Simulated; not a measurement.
# O6NbLaBa2, PBE: a self-consistent calculation at fixed positions

Program: an electronic-structure code (development build), plane waves with its own PAW datasets. The cell is strained, with displaced atoms. It was generated, and needn't be a real material.

## Input

Lengths are in Å, energies in eV and positions fractional. Keys for the starting density, mixing and convergence are left out.

```yaml
crystal:
  lattice:
    - [3.225816, 3.065849, 4.430352]
    - [3.189975, -3.06667, 4.456312]
    - [3.187444, 3.102824, -4.390172]
  atoms:
    - { symbol: O, position: [0.277658, 0.599557, 0.307997] }
    - { symbol: O, position: [0.731839, 0.353526, 0.649998] }
    - { symbol: Nb, position: [0.494203, 0.494985, 0.975992] }
    - { symbol: La, position: [0.026785, 0.453294, 0.461078] }
    - { symbol: Ba, position: [0.725988, 0.979229, 0.183336] }
    - { symbol: Ba, position: [0.261541, 0.971819, 0.75478] }
    - { symbol: O, position: [0.253139, 0.987689, 0.194584] }
    - { symbol: O, position: [0.201061, 0.606328, 0.84607] }
    - { symbol: O, position: [0.720091, 0.028224, 0.799407] }
    - { symbol: O, position: [0.765686, 0.512406, 0.234069] }
kpoints:
  mp_grid: { grid: [4, 4, 4], shift: [0.5, 0.0, 0.5] }
magnetization:
  spin_polarized: false
scf:
  occupations: { method: fermi_dirac }
  lower_state_search: "off"
hamiltonian:
  pseudopotentials: { kind: paw }
  xc: pbe
basis:
  ecutwfc: 420
```

## Result

- Free energy: -26118.9423 eV per cell, -2611.8942 eV per atom (its zero depends on the PAW datasets)
- Energy extrapolated to zero smearing: -26118.9423 eV per cell
- Valence electrons: 80
- k-points at the start of the run: 32
- Spin: not polarised

Electrons near each atom are the smooth valence density's integral over a sphere (radii in Å: O 0.95, Nb 1.40, La 1.40, Ba 1.40). The spheres may overlap, only waves up to 11 Å⁻¹ are summed, and the values aren't ionic charges.

| Atom | Electrons |
|---|---|
| O 1 | 5.63 |
| O 2 | 5.63 |
| Nb 3 | 11.56 |
| La 4 | 8.52 |
| Ba 5 | 7.39 |
| Ba 6 | 7.36 |
| O 7 | 5.74 |
| O 8 | 5.69 |
| O 9 | 5.63 |
| O 10 | 5.62 |

Long-wave Fourier components of the smooth valence density, as its integral over the cell times exp(-iG·r), in electrons:

| h k l | d, Å | Re | Im |
|---|---|---|---|
| 1 1 0 | 5.204 | 11.5 | 0.32 |
| 0 0 1 | 5.132 | 7.41 | -1.48 |
| 0 1 -1 | 5.055 | -0.57 | 1.16 |
| 1 0 0 | 5.015 | -4.44 | -1.37 |
| 1 0 1 | 4.446 | -13.4 | -3.23 |
| 1 1 -1 | 4.410 | 15.0 | -1.42 |
| 0 1 0 | 4.395 | -10.5 | 1.70 |
| 1 1 1 | 3.188 | 2.88 | 10.1 |
| 1 2 -1 | 3.139 | -14.6 | 2.16 |
| 2 1 0 | 3.137 | -13.9 | -4.48 |
| 0 1 -2 | 3.124 | -7.79 | 4.99 |
| 1 0 -1 | 3.088 | -8.21 | 0.02 |
| 1 -1 1 | 3.066 | 8.58 | -3.22 |
| 2 1 1 | 2.713 | -13.0 | -4.74 |

This state isn't known to be the ground state.
